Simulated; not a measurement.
# Te2OsSc6, r2SCAN: a self-consistent calculation at fixed positions

Program: an electronic-structure code (development build), plane waves with its own PAW datasets. The cell is strained, with displaced atoms. It was generated, and needn't be a real material.

## Input

Lengths are in Å, energies in eV and positions fractional. Keys for the starting density, mixing and convergence are left out.

```yaml
crystal:
  lattice:
    - [7.628501, 0.016984, -0.004484]
    - [-3.799542, 6.59881, -0.004336]
    - [-0.002272, -0.003848, 3.870076]
  atoms:
    - { symbol: Te, position: [0.327487, 0.700368, 0.033523] }
    - { symbol: Te, position: [0.623014, 0.311535, 0.968478] }
    - { symbol: Os, position: [0.00026, 0.997225, 0.478431] }
    - { symbol: Sc, position: [0.604873, 0.012314, 0.571683] }
    - { symbol: Sc, position: [0.383139, 0.356748, 0.52345] }
    - { symbol: Sc, position: [0.957332, 0.629516, 0.489407] }
    - { symbol: Sc, position: [0.267076, 0.013892, 0.958911] }
    - { symbol: Sc, position: [0.735531, 0.740049, 0.002904] }
    - { symbol: Sc, position: [0.978849, 0.235354, 0.972802] }
kpoints:
  mp_grid: { grid: [3, 3, 5], shift: [0.0, 0.0, 0.0] }
magnetization:
  spin_polarized: false
scf:
  occupations: { method: tetrahedron }
  lower_state_search: "off"
hamiltonian:
  pseudopotentials: { kind: paw }
  xc: r2scan
basis:
  ecutwfc: 500
```

## Result

- Free energy: -38235.5750 eV per cell, -4248.3972 eV per atom (its zero depends on the PAW datasets)
- Valence electrons: 114
- k-points at the start of the run: 23
- Spin: not polarised

Electrons near each atom are the smooth valence density's integral over a sphere (radii in Å: Te 1.40, Os 1.40, Sc 1.40). The spheres may overlap, only waves up to 11 Å⁻¹ are summed, and the values aren't ionic charges.

| Atom | Electrons |
|---|---|
| Te 1 | 14.31 |
| Te 2 | 14.50 |
| Os 3 | 14.96 |
| Sc 4 | 9.62 |
| Sc 5 | 9.62 |
| Sc 6 | 9.56 |
| Sc 7 | 9.91 |
| Sc 8 | 9.64 |
| Sc 9 | 9.58 |

Long-wave Fourier components of the smooth valence density, as the integral over the cell of the density times exp(-iG·r), in electrons:

| h k l | d, Å | Re | Im |
|---|---|---|---|
| 1 0 0 | 6.619 | -0.24 | 0.63 |
| 0 1 0 | 6.607 | 11.6 | -1.49 |
| 1 -1 0 | 6.594 | 5.13 | -7.78 |
| 0 0 1 | 3.870 | 11.3 | 5.40 |
| 1 1 0 | 3.822 | 12.8 | 3.25 |
| 2 -1 0 | 3.814 | 17.0 | 4.83 |
| 1 -2 0 | 3.807 | 12.6 | 7.26 |
| 1 0 -1 | 3.344 | -10.6 | 2.63 |
| 0 1 -1 | 3.342 | -14.0 | -2.64 |
| 1 0 1 | 3.338 | -15.9 | -6.30 |
| 1 -1 -1 | 3.338 | -14.8 | 4.28 |
| 1 -1 1 | 3.338 | -10.6 | 0.01 |
| 0 1 1 | 3.337 | -0.49 | 3.55 |
| 2 0 0 | 3.310 | 5.83 | 3.97 |

This state isn't known to be the ground state.
